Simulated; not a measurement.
# CuPt2As2O8, PBE: a self-consistent calculation at fixed positions

Program: an electronic-structure code (development build), plane waves with its own PAW datasets. The cell is a known structure type with other elements put in, at an estimated volume. It was generated, and needn't be a real material.

## Input

Lengths are in Å, energies in eV and positions fractional. Keys for the starting density, mixing and convergence are left out.

```yaml
crystal:
  lattice:
    - [5.007136, 0.0, 0.0]
    - [2.002543, 5.234267, 0.0]
    - [0.408154, 2.019672, 6.522123]
  atoms:
    - { symbol: Cu, position: [0.5, 0.0, 0.5] }
    - { symbol: Pt, position: [0.21184, 0.73817, 0.19171] }
    - { symbol: Pt, position: [0.78816, 0.26183, 0.80829] }
    - { symbol: As, position: [0.8665, 0.3392, 0.28146] }
    - { symbol: As, position: [0.1335, 0.6608, 0.71854] }
    - { symbol: O, position: [0.1796, 0.3337, 0.3316] }
    - { symbol: O, position: [0.8204, 0.6663, 0.6684] }
    - { symbol: O, position: [0.7335, 0.2257, 0.493] }
    - { symbol: O, position: [0.2665, 0.7743, 0.507] }
    - { symbol: O, position: [0.8902, 0.1502, 0.141] }
    - { symbol: O, position: [0.1098, 0.8498, 0.859] }
    - { symbol: O, position: [0.6756, 0.6372, 0.1722] }
    - { symbol: O, position: [0.3244, 0.3628, 0.8278] }
kpoints:
  mp_grid: { grid: [4, 4, 3], shift: [0.5, 0.5, 0.5] }
magnetization:
  spin_polarized: false
scf:
  occupations: { method: fermi_dirac }
  lower_state_search: "off"
hamiltonian:
  pseudopotentials: { kind: paw }
  xc: pbe
basis:
  ecutwfc: 420
```

## Result

- Free energy: -45906.7470 eV per cell, -3531.2882 eV per atom (its zero depends on the PAW datasets)
- Energy extrapolated to zero smearing: -45906.6115 eV per cell
- Valence electrons: 133
- k-points at the start of the run: 24
- Spin: not polarised

Electrons near each atom are the smooth valence density's integral over a sphere (radii in Å: Cu 1.40, Pt 1.40, As 1.40, O 0.95). The spheres may overlap, only waves up to 11 Å⁻¹ are summed, and the values aren't ionic charges.

| Atom | Electrons |
|---|---|
| Cu 1 | 18.62 |
| Pt 2 | 16.64 |
| Pt 3 | 16.64 |
| As 4 | 18.37 |
| As 5 | 18.37 |
| O 6 | 5.86 |
| O 7 | 5.86 |
| O 8 | 5.88 |
| O 9 | 5.88 |
| O 10 | 5.86 |
| O 11 | 5.86 |
| O 12 | 5.87 |
| O 13 | 5.87 |

Long-wave Fourier components of the smooth valence density, as its integral over the cell times exp(-iG·r), in electrons:

| h k l | d, Å | Re | Im |
|---|---|---|---|
| 0 0 1 | 6.522 | -15.9 | 0.00 |
| 0 1 0 | 5.000 | -2.98 | 0.00 |
| 0 1 1 | 4.695 | -14.7 | 0.00 |
| 1 0 0 | 4.670 | 13.1 | 0.00 |
| 1 1 0 | 4.251 | 21.6 | 0.00 |
| 1 1 1 | 3.949 | -0.03 | 0.00 |
| 1 0 -1 | 3.894 | 18.5 | 0.00 |
| 1 0 1 | 3.707 | 15.0 | 0.00 |
| 0 1 -1 | 3.500 | -9.91 | 0.00 |
| 1 1 -1 | 3.269 | 42.6 | 0.00 |
| 0 0 2 | 3.261 | -23.8 | 0.00 |
| 0 1 2 | 3.199 | 60.2 | 0.00 |
| 1 -1 0 | 2.932 | -49.8 | 0.00 |
| 1 -1 -1 | 2.907 | 9.37 | 0.00 |

This state isn't known to be the ground state.
